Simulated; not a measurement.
# AuNMn3, revPBE: a self-consistent calculation at fixed positions

Program: an electronic-structure code (development build), plane waves with its own PAW datasets. The cell is a known structure type with other elements put in, then strained and with its atoms displaced. It was generated, and needn't be a real material.

## Input

Lengths are in Å, energies in eV and positions fractional. Keys for the starting density, mixing and convergence are left out.

```yaml
crystal:
  lattice:
    - [4.058592, 0.011982, 0.005352]
    - [0.011982, 4.062408, 0.000912]
    - [0.005352, 0.000912, 4.190692]
  atoms:
    - { symbol: Au, position: [0.005809, 0.00897, 0.005506] }
    - { symbol: "N", position: [0.475467, 0.515447, 0.519155] }
    - { symbol: Mn, position: [0.988073, 0.520129, 0.518676] }
    - { symbol: Mn, position: [0.483121, 0.015828, 0.519722] }
    - { symbol: Mn, position: [0.50501, 0.46716, 0.002564] }
kpoints:
  mp_grid: { grid: [5, 5, 4], shift: [0.0, 0.0, 0.0] }
magnetization:
  spin_polarized: false
scf:
  occupations: { method: fermi_dirac, width: 0.1487 }
  lower_state_search: "off"
hamiltonian:
  pseudopotentials: { kind: paw }
  xc: revpbe
basis:
  ecutwfc: 420
```

## Result

- Free energy: -25249.6156 eV per cell, -5049.9231 eV per atom (its zero depends on the PAW datasets)
- Energy extrapolated to zero smearing: -25249.2399 eV per cell
- Valence electrons: 69
- k-points at the start of the run: 51
- Spin: not polarised

Electrons near each atom are the smooth valence density's integral over a sphere (radii in Å: Au 1.40, N 1.02, Mn 1.40). The spheres may overlap, only waves up to 11 Å⁻¹ are summed, and the values aren't ionic charges.

| Atom | Electrons |
|---|---|
| Au 1 | 17.82 |
| N 2 | 4.93 |
| Mn 3 | 14.53 |
| Mn 4 | 14.54 |
| Mn 5 | 14.43 |

Long-wave Fourier components of the smooth valence density, as its integral over the cell times exp(-iG·r), in electrons:

| h k l | d, Å | Re | Im |
|---|---|---|---|
| 0 0 1 | 4.191 | -1.36 | 2.74 |
| 0 1 0 | 4.062 | -1.28 | -2.60 |
| 1 0 0 | 4.059 | -1.50 | -1.13 |
| 1 0 1 | 2.919 | 4.42 | 0.03 |
| 0 1 1 | 2.917 | 4.45 | -3.89 |
| 0 1 -1 | 2.916 | 4.67 | -2.77 |
| 1 0 -1 | 2.912 | 4.21 | 1.41 |
| 1 1 0 | 2.880 | 4.14 | 1.37 |
| 1 -1 0 | 2.863 | 4.32 | -5.44 |
| 1 1 1 | 2.376 | 32.3 | -2.09 |
| 1 1 -1 | 2.371 | 32.4 | 2.36 |
| 1 -1 1 | 2.365 | 32.2 | -1.23 |
| 1 -1 -1 | 2.362 | 31.5 | 3.14 |
| 0 0 2 | 2.095 | 32.8 | -5.03 |

This state isn't known to be the ground state.
